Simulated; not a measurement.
# Rb2Te6Si, a composed functional: a self-consistent calculation at fixed positions

Program: an electronic-structure code (development build), plane waves with its own PAW datasets. The cell is a known structure type with other elements put in, at an estimated volume. It was generated, and needn't be a real material.

## Input

Lengths are in Å, energies in eV and positions fractional. Keys for the starting density, mixing and convergence are left out.

```yaml
crystal:
  lattice:
    - [7.069007, 0.0, 0.0]
    - [-3.534503, 6.121942, 0.0]
    - [0.0, 0.0, 5.817963]
  atoms:
    - { symbol: Rb, position: [0.3333, 0.6667, 0.695] }
    - { symbol: Rb, position: [0.6667, 0.3333, 0.305] }
    - { symbol: Te, position: [0.144, 0.856, 0.213] }
    - { symbol: Te, position: [0.144, 0.288, 0.213] }
    - { symbol: Te, position: [0.712, 0.856, 0.213] }
    - { symbol: Te, position: [0.856, 0.144, 0.787] }
    - { symbol: Te, position: [0.288, 0.144, 0.787] }
    - { symbol: Te, position: [0.856, 0.712, 0.787] }
    - { symbol: Si, position: [0.0, 0.0, 0.0] }
kpoints:
  mp_grid: { grid: [3, 3, 3], shift: [0.0, 0.0, 0.0] }
magnetization:
  spin_polarized: false
scf:
  occupations: { method: gaussian, width: 0.0527 }
  lower_state_search: "off"
hamiltonian:
  pseudopotentials: { kind: paw }
  xc: { exchange: b88, correlation: lda }
basis:
  ecutwfc: 420
```

## Result

- Free energy: -49649.2930 eV per cell, -5516.5881 eV per atom (its zero depends on the PAW datasets)
- Energy extrapolated to zero smearing: -49649.2909 eV per cell
- Valence electrons: 118
- k-points at the start of the run: 10
- Spin: not polarised

Electrons near each atom are the smooth valence density's integral over a sphere (radii in Å: Rb 1.40, Te 1.40, Si 1.40). The spheres may overlap, only waves up to 11 Å⁻¹ are summed, and the values aren't ionic charges.

| Atom | Electrons |
|---|---|
| Rb 1 | 7.52 |
| Rb 2 | 7.52 |
| Te 3 | 14.49 |
| Te 4 | 14.48 |
| Te 5 | 14.48 |
| Te 6 | 14.49 |
| Te 7 | 14.48 |
| Te 8 | 14.48 |
| Si 9 | 6.32 |

Long-wave Fourier components of the smooth valence density, as its integral over the cell times exp(-iG·r), in electrons:

| h k l | d, Å | Re | Im |
|---|---|---|---|
| 0 1 0 | 6.122 | 23.4 | 0.00 |
| 1 0 0 | 6.122 | 23.4 | 0.00 |
| 1 -1 0 | 6.122 | 23.4 | 0.00 |
| 0 0 1 | 5.818 | 17.0 | 0.00 |
| 0 1 1 | 4.217 | 14.2 | 0.00 |
| 0 1 -1 | 4.217 | 5.14 | 0.00 |
| 1 0 1 | 4.217 | 5.14 | 0.00 |
| 1 0 -1 | 4.217 | 14.2 | 0.00 |
| 1 -1 1 | 4.217 | 14.2 | 0.00 |
| 1 -1 -1 | 4.217 | 5.14 | 0.00 |
| 1 1 0 | 3.534 | -5.92 | 0.00 |
| 1 -2 0 | 3.534 | -5.92 | 0.00 |
| 2 -1 0 | 3.534 | -5.92 | 0.00 |
| 0 2 0 | 3.061 | -29.1 | 0.00 |

This state isn't known to be the ground state.
